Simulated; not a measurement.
# CoCr, PBE with spin-orbit coupling: a self-consistent calculation at fixed positions

Program: an electronic-structure code (development build), plane waves with its own PAW datasets. The cell is a known structure type with other elements put in, at an estimated volume. It was generated, and needn't be a real material.

## Input

Lengths are in Å, energies in eV and positions fractional. Keys for the starting density, mixing and convergence are left out.

```yaml
crystal:
  lattice:
    - [2.9031401, 0.0, 0.0]
    - [0.0, 2.9031401, 0.0]
    - [0.0, 0.0, 2.9031401]
  atoms:
    - { symbol: Co, position: [0.0, 0.0, 0.0], spin: 2.71, spin_axis: [0.0, 0.0, 1.0] }
    - { symbol: Cr, position: [0.5, 0.5, 0.5], spin: 2.71, spin_axis: [0.86603, 0.0, -0.5] }
kpoints:
  mp_grid: { grid: [6, 6, 6], shift: [0.5, 0.5, 0.5] }
magnetization:
  noncollinear: true
  spin_orbit: true
scf:
  occupations: { method: fermi_dirac }
hamiltonian:
  pseudopotentials: { kind: paw_fr }
  xc: pbe
basis:
  ecutwfc: 420
```

## Result

The moments were held by a constraint that the input above leaves out: spin_locking {"lock_directions": true}.

- Free energy: -8503.6202 eV per cell, -4251.8101 eV per atom (its zero depends on the PAW datasets)
- Energy extrapolated to zero smearing: -8503.5607 eV per cell
- Valence electrons: 31
- k-points at the start of the run: 54
- Spin: spinor wavefunctions
- Total spin moment of the cell: about (1.6, 0.0, 0.2) μB

Electrons near each atom are the smooth valence density's integral over a sphere (radii in Å: Co 1.39, Cr 1.40). The spheres may overlap, only waves up to 11 Å⁻¹ are summed, and the values aren't ionic charges. The spin moments are the program's own, under a smooth weight round each atom that overlaps its neighbours', so an atom can show some of a neighbour's spin and they needn't add up to the total.

| Atom | Electrons | Spin moment (x, y, z), μB |
|---|---|---|
| Co 1 | 16.80 | 0.06, 0.00, 1.12 |
| Cr 2 | 13.51 | 1.45, 0.00, -0.83 |

Long-wave Fourier components of the smooth valence density, as the integral over the cell of the density times exp(-iG·r), in electrons:

| h k l | d, Å | Re | Im |
|---|---|---|---|
| 0 0 1 | 2.903 | 3.22 | 0.00 |
| 0 1 0 | 2.903 | 3.22 | 0.00 |
| 1 0 0 | 2.903 | 3.22 | 0.00 |
| 0 1 1 | 2.053 | 16.5 | 0.00 |
| 0 1 -1 | 2.053 | 16.5 | 0.00 |
| 1 0 1 | 2.053 | 16.5 | 0.00 |
| 1 0 -1 | 2.053 | 16.5 | 0.00 |
| 1 1 0 | 2.053 | 16.5 | 0.00 |
| 1 -1 0 | 2.053 | 16.5 | 0.00 |
| 1 1 1 | 1.676 | 2.72 | 0.00 |
| 1 1 -1 | 1.676 | 2.72 | 0.00 |
| 1 -1 1 | 1.676 | 2.72 | 0.00 |
| 1 -1 -1 | 1.676 | 2.72 | 0.00 |
| 0 0 2 | 1.452 | 11.0 | 0.00 |
